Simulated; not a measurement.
# S6P2Tl2, a composed functional: a self-consistent calculation at fixed positions

Program: an electronic-structure code (development build), plane waves with its own PAW datasets. The cell matches entry 7222697 of the Crystallography Open Database, at 0.993 times its volume per atom.

## Input

Lengths are in Å, energies in eV and positions fractional. Keys for the starting density, mixing and convergence are left out.

```yaml
crystal:
  lattice:
    - [0.0, 6.875054, 0.0]
    - [3.956248, -3.437527, 4.498412]
    - [3.956248, 3.437527, -4.498412]
  atoms:
    - { symbol: S, position: [0.5, 0.3051, 0.3051] }
    - { symbol: S, position: [0.5, 0.6949, 0.6949] }
    - { symbol: P, position: [0.3372, 0.3372, 0.6628] }
    - { symbol: P, position: [0.6628, 0.6628, 0.3372] }
    - { symbol: Tl, position: [0.0, 0.7351, 0.7351] }
    - { symbol: Tl, position: [0.0, 0.2649, 0.2649] }
    - { symbol: S, position: [0.4647, 0.222, 0.778] }
    - { symbol: S, position: [0.9793, 0.222, 0.778] }
    - { symbol: S, position: [0.5353, 0.778, 0.222] }
    - { symbol: S, position: [0.0207, 0.778, 0.222] }
kpoints:
  mp_grid: { grid: [4, 3, 3], shift: [0.5, 0.5, 0.5] }
magnetization:
  spin_polarized: false
scf:
  occupations: { method: fermi_dirac }
  lower_state_search: "off"
hamiltonian:
  pseudopotentials: { kind: paw }
  xc: { exchange: rpbe, correlation: lda }
basis:
  ecutwfc: 420
```

## Result

- Free energy: -30196.1772 eV per cell, -3019.6177 eV per atom (its zero depends on the PAW datasets)
- Energy extrapolated to zero smearing: -30196.1772 eV per cell
- Valence electrons: 72
- k-points at the start of the run: 12
- Spin: not polarised

Electrons near each atom are the smooth valence density's integral over a sphere (radii in Å: S 1.32, P 1.39, Tl 1.40). The spheres may overlap, only waves up to 11 Å⁻¹ are summed, and the values aren't ionic charges.

| Atom | Electrons |
|---|---|
| S 1 | 5.56 |
| S 2 | 5.56 |
| P 3 | 5.69 |
| P 4 | 5.69 |
| Tl 5 | 11.15 |
| Tl 6 | 11.15 |
| S 7 | 5.53 |
| S 8 | 5.53 |
| S 9 | 5.53 |
| S 10 | 5.53 |

Long-wave Fourier components of the smooth valence density, as its integral over the cell times exp(-iG·r), in electrons:

| h k l | d, Å | Re | Im |
|---|---|---|---|
| 0 0 1 | 5.942 | -5.74 | 0.00 |
| 0 1 0 | 5.942 | -5.74 | 0.00 |
| 1 0 0 | 5.463 | 8.06 | 0.00 |
| 1 -1 1 | 5.463 | 8.06 | 0.00 |
| 1 0 1 | 5.190 | 8.89 | 0.00 |
| 1 -1 0 | 5.190 | 8.89 | 0.00 |
| 0 1 -1 | 4.498 | 8.59 | 0.00 |
| 0 1 1 | 3.956 | -2.53 | 0.00 |
| 2 -1 1 | 3.438 | 12.9 | 0.00 |
| 1 1 0 | 3.399 | -1.83 | 0.00 |
| 1 -2 1 | 3.399 | -1.83 | 0.00 |
| 1 -1 2 | 3.399 | -1.83 | 0.00 |
| 1 0 -1 | 3.399 | -1.83 | 0.00 |
| 1 1 1 | 3.204 | -11.9 | 0.00 |

This state isn't known to be the ground state.
